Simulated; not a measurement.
# B4Ta2, r2SCAN: a self-consistent calculation at fixed positions

Program: an electronic-structure code (development build), plane waves with its own PAW datasets. The cell is strained, with displaced atoms. It was generated, and needn't be a real material.

## Input

Lengths are in Å, energies in eV and positions fractional. Keys for the starting density, mixing and convergence are left out.

```yaml
crystal:
  lattice:
    - [2.948925, 0.013898, -3.163276]
    - [-1.529197, 2.738597, -0.062046]
    - [3.116248, -0.043697, 3.318759]
  atoms:
    - { symbol: B, position: [0.435204, 0.684769, 0.881695] }
    - { symbol: B, position: [0.925061, 0.658722, 0.429054] }
    - { symbol: B, position: [0.07617, 0.25772, 0.57492] }
    - { symbol: B, position: [0.54531, 0.346344, 0.070395] }
    - { symbol: Ta, position: [0.003517, 0.965284, 0.051132] }
    - { symbol: Ta, position: [0.529423, 0.940734, 0.492104] }
kpoints:
  mp_grid: { grid: [5, 7, 4], shift: [0.5, 0.0, 0.5] }
magnetization:
  spin_polarized: false
scf:
  occupations: { method: gaussian, width: 0.2019 }
  lower_state_search: "off"
hamiltonian:
  pseudopotentials: { kind: paw }
  xc: r2scan
basis:
  ecutwfc: 500
```

## Result

- Free energy: -20516.9590 eV per cell, -3419.4932 eV per atom (its zero depends on the PAW datasets)
- Energy extrapolated to zero smearing: -20516.9426 eV per cell
- Valence electrons: 38
- k-points at the start of the run: 70
- Spin: not polarised

Electrons near each atom are the smooth valence density's integral over a sphere (radii in Å: B 1.15, Ta 1.40). The spheres may overlap, only waves up to 11 Å⁻¹ are summed, and the values aren't ionic charges.

| Atom | Electrons |
|---|---|
| B 1 | 3.52 |
| B 2 | 3.61 |
| B 3 | 3.62 |
| B 4 | 3.50 |
| Ta 5 | 11.79 |
| Ta 6 | 11.88 |

Long-wave Fourier components of the smooth valence density, as the integral over the cell of the density times exp(-iG·r), in electrons:

| h k l | d, Å | Re | Im |
|---|---|---|---|
| 0 0 1 | 4.166 | -0.79 | -2.78 |
| 1 0 0 | 4.020 | -0.07 | 1.19 |
| 1 0 -1 | 3.237 | 7.74 | 0.71 |
| 0 1 -1 | 2.867 | -0.76 | 1.09 |
| 1 -1 0 | 2.776 | 1.63 | 1.79 |
| 0 1 0 | 2.731 | 9.30 | 3.40 |
| 1 -1 1 | 2.659 | 7.42 | -5.79 |
| 1 0 1 | 2.639 | 8.01 | -3.00 |
| 0 1 -2 | 2.111 | 7.77 | 3.84 |
| 1 1 -1 | 2.105 | 7.77 | 2.45 |
| 0 0 2 | 2.083 | 7.93 | -1.74 |
| 1 -1 -1 | 2.070 | 7.88 | -1.85 |
| 1 0 -2 | 2.024 | -0.17 | 3.27 |
| 2 0 0 | 2.010 | 8.18 | -1.26 |

This state isn't known to be the ground state.
